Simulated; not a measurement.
# Li2O3Pr, PBE: a self-consistent calculation at fixed positions

Program: an electronic-structure code (development build), plane waves with its own PAW datasets. The cell is strained, with displaced atoms. It was generated, and needn't be a real material.

## Input

Lengths are in Å, energies in eV and positions fractional. Keys for the starting density, mixing and convergence are left out.

```yaml
crystal:
  lattice:
    - [-0.113378, 4.395077, 0.103542]
    - [4.752825, -2.319417, -0.073449]
    - [0.015825, -0.081253, -3.48379]
  atoms:
    - { symbol: Li, position: [0.658163, 0.319002, 0.496486] }
    - { symbol: Li, position: [0.356094, 0.692043, 0.492041] }
    - { symbol: O, position: [0.498128, 0.004736, 0.007488] }
    - { symbol: O, position: [0.857907, 0.714458, 0.488443] }
    - { symbol: O, position: [0.133856, 0.279348, 0.51541] }
    - { symbol: Pr, position: [0.997811, 0.010224, 0.999229] }
kpoints:
  mp_grid: { grid: [5, 4, 5], shift: [0.0, 0.5, 0.5] }
magnetization:
  spin_polarized: false
scf:
  occupations: { method: fermi_dirac }
  lower_state_search: "off"
hamiltonian:
  pseudopotentials: { kind: paw }
  xc: pbe
basis:
  ecutwfc: 420
```

## Result

- Free energy: -9053.7540 eV per cell, -1508.9590 eV per atom (its zero depends on the PAW datasets)
- Energy extrapolated to zero smearing: -9053.6148 eV per cell
- Valence electrons: 37
- k-points at the start of the run: 50
- Spin: not polarised

Electrons near each atom are the smooth valence density's integral over a sphere (radii in Å: Li 1.40, O 0.95, Pr 1.40). The spheres may overlap, only waves up to 11 Å⁻¹ are summed, and the values aren't ionic charges.

| Atom | Electrons |
|---|---|
| Li 1 | 3.29 |
| Li 2 | 3.14 |
| O 3 | 5.68 |
| O 4 | 5.69 |
| O 5 | 5.73 |
| Pr 6 | 10.90 |

Long-wave Fourier components of the smooth valence density, as its integral over the cell times exp(-iG·r), in electrons:

| h k l | d, Å | Re | Im |
|---|---|---|---|
| 0 1 0 | 4.691 | 10.3 | -0.69 |
| 1 -1 0 | 4.055 | 6.82 | 0.44 |
| 1 0 0 | 3.898 | 6.68 | 0.35 |
| 0 0 1 | 3.481 | -2.28 | -0.23 |
| 0 1 1 | 2.805 | 13.4 | -0.62 |
| 0 1 -1 | 2.786 | 11.7 | -0.34 |
| 1 -1 -1 | 2.704 | -2.29 | -0.20 |
| 1 0 -1 | 2.647 | -3.37 | -0.60 |
| 1 -2 0 | 2.611 | -3.57 | 0.54 |
| 1 -1 1 | 2.583 | -3.37 | 0.47 |
| 1 0 1 | 2.548 | -2.40 | 0.15 |
| 1 1 0 | 2.487 | -3.41 | -0.72 |
| 0 2 0 | 2.346 | -1.79 | -0.80 |
| 2 -1 0 | 2.193 | 16.5 | 0.52 |

This state isn't known to be the ground state.
